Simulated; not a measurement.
# Cs2MoBr6, PBE: a self-consistent calculation at fixed positions

Program: an electronic-structure code (development build), plane waves with its own PAW datasets. The cell is a known structure type with other elements put in, then strained and with its atoms displaced. It was generated, and needn't be a real material.

## Input

Lengths are in Å, energies in eV and positions fractional. Keys for the starting density, mixing and convergence are left out.

```yaml
crystal:
  lattice:
    - [0.001007, 5.1732, 5.181679]
    - [5.19532, -0.008377, 5.191063]
    - [5.193865, 5.181129, -0.006922]
  atoms:
    - { symbol: Cs, position: [0.247977, 0.258536, 0.245861] }
    - { symbol: Cs, position: [0.768973, 0.745105, 0.7391] }
    - { symbol: Mo, position: [0.005201, 0.999774, 0.99976] }
    - { symbol: Br, position: [0.232438, 0.779082, 0.221473] }
    - { symbol: Br, position: [0.231523, 0.786313, 0.769675] }
    - { symbol: Br, position: [0.765535, 0.238537, 0.781451] }
    - { symbol: Br, position: [0.781005, 0.22404, 0.233985] }
    - { symbol: Br, position: [0.224357, 0.238668, 0.759466] }
    - { symbol: Br, position: [0.775209, 0.78309, 0.224691] }
kpoints:
  mp_grid: { grid: [3, 3, 3], shift: [0.5, 0.0, 0.5] }
magnetization:
  spin_polarized: false
scf:
  occupations: { method: fermi_dirac }
  lower_state_search: "off"
hamiltonian:
  pseudopotentials: { kind: paw }
  xc: pbe
basis:
  ecutwfc: 420
```

## Result

- Free energy: -33004.8067 eV per cell, -3667.2007 eV per atom (its zero depends on the PAW datasets)
- Energy extrapolated to zero smearing: -33004.6604 eV per cell
- Valence electrons: 74
- k-points at the start of the run: 14
- Spin: not polarised

Electrons near each atom are the smooth valence density's integral over a sphere (radii in Å: Cs 1.40, Mo 1.40, Br 1.40). The spheres may overlap, only waves up to 11 Å⁻¹ are summed, and the values aren't ionic charges.

| Atom | Electrons |
|---|---|
| Cs 1 | 6.70 |
| Cs 2 | 6.70 |
| Mo 3 | 13.25 |
| Br 4 | 6.26 |
| Br 5 | 6.28 |
| Br 6 | 6.24 |
| Br 7 | 6.23 |
| Br 8 | 6.23 |
| Br 9 | 6.27 |

Long-wave Fourier components of the smooth valence density, as its integral over the cell times exp(-iG·r), in electrons:

| h k l | d, Å | Re | Im |
|---|---|---|---|
| 0 1 0 | 5.998 | 16.4 | -0.30 |
| 0 0 1 | 5.996 | 16.1 | 0.04 |
| 1 1 1 | 5.986 | 17.4 | -0.67 |
| 1 0 0 | 5.984 | 17.3 | -0.46 |
| 0 1 1 | 5.194 | 10.2 | -0.82 |
| 1 1 0 | 5.190 | 10.1 | -0.17 |
| 1 0 1 | 5.181 | 10.1 | -0.25 |
| 0 1 -1 | 3.672 | 10.3 | 0.59 |
| 1 2 1 | 3.672 | 10.6 | 0.11 |
| 1 0 -1 | 3.670 | 10.1 | -0.46 |
| 1 -1 0 | 3.668 | 10.3 | -0.55 |
| 1 1 2 | 3.668 | 10.4 | 1.45 |
| 2 1 1 | 3.661 | 10.3 | -1.60 |
| 0 2 1 | 3.133 | 7.14 | 0.15 |

This state isn't known to be the ground state.
